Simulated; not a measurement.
# Sr4N2Cl6, PBE: a self-consistent calculation at fixed positions

Program: an electronic-structure code (development build), plane waves with its own PAW datasets. The cell is a known structure type with other elements put in, then strained and with its atoms displaced. It was generated, and needn't be a real material.

## Input

Lengths are in Å, energies in eV and positions fractional. Keys for the starting density, mixing and convergence are left out.

```yaml
crystal:
  lattice:
    - [-0.032345, -0.04112, 6.271458]
    - [6.864269, -3.496401, 3.122974]
    - [6.908879, 3.520614, -3.194633]
  atoms:
    - { symbol: Sr, position: [0.174698, 0.91686, 0.266201] }
    - { symbol: Sr, position: [0.803537, 0.091856, 0.714507] }
    - { symbol: Sr, position: [0.320459, 0.276682, 0.923625] }
    - { symbol: Sr, position: [0.6656, 0.737282, 0.075241] }
    - { symbol: "N", position: [0.247463, 0.008054, 0.996986] }
    - { symbol: "N", position: [0.757078, 0.996572, 0.998876] }
    - { symbol: Cl, position: [0.743605, 0.501189, 0.492687] }
    - { symbol: Cl, position: [0.240239, 0.501739, 0.491087] }
    - { symbol: Cl, position: [0.314097, 0.986653, 0.615591] }
    - { symbol: Cl, position: [0.679284, 0.010121, 0.376513] }
    - { symbol: Cl, position: [0.183469, 0.619237, 0.982751] }
    - { symbol: Cl, position: [0.830418, 0.377779, 0.016622] }
kpoints:
  mp_grid: { grid: [4, 3, 3], shift: [0.0, 0.0, 0.0] }
magnetization:
  spin_polarized: false
scf:
  occupations: { method: fermi_dirac }
  lower_state_search: "off"
hamiltonian:
  pseudopotentials: { kind: paw }
  xc: pbe
basis:
  ecutwfc: 420
```

## Result

- Free energy: -21436.5238 eV per cell, -1786.3770 eV per atom (its zero depends on the PAW datasets)
- Energy extrapolated to zero smearing: -21436.2558 eV per cell
- Valence electrons: 92
- k-points at the start of the run: 19
- Spin: not polarised

Electrons near each atom are the smooth valence density's integral over a sphere (radii in Å: Sr 1.40, N 1.02, Cl 1.28). The spheres may overlap, only waves up to 11 Å⁻¹ are summed, and the values aren't ionic charges.

| Atom | Electrons |
|---|---|
| Sr 1 | 8.15 |
| Sr 2 | 8.09 |
| Sr 3 | 8.11 |
| Sr 4 | 8.14 |
| N 5 | 4.57 |
| N 6 | 4.58 |
| Cl 7 | 6.19 |
| Cl 8 | 6.19 |
| Cl 9 | 6.17 |
| Cl 10 | 6.18 |
| Cl 11 | 6.18 |
| Cl 12 | 6.17 |

Long-wave Fourier components of the smooth valence density, as its integral over the cell times exp(-iG·r), in electrons:

| h k l | d, Å | Re | Im |
|---|---|---|---|
| 0 1 1 | 6.886 | 14.1 | 0.03 |
| 0 0 1 | 6.231 | 12.0 | -0.81 |
| 0 1 0 | 6.214 | 12.1 | -0.26 |
| 1 0 -1 | 5.729 | 0.82 | -0.56 |
| 1 1 0 | 5.685 | -0.81 | 0.24 |
| 1 1 -1 | 4.694 | -0.42 | -0.26 |
| 1 0 0 | 4.633 | -0.28 | -0.22 |
| 1 0 -2 | 3.897 | -9.00 | -0.38 |
| 1 2 0 | 3.861 | 8.78 | -0.07 |
| 1 -1 -1 | 3.854 | 9.56 | 1.59 |
| 0 1 2 | 3.841 | -10.6 | -2.21 |
| 1 1 1 | 3.835 | -9.76 | -0.45 |
| 0 2 1 | 3.829 | -9.27 | 0.27 |
| 1 -1 -2 | 3.723 | 1.27 | 0.45 |

This state isn't known to be the ground state.
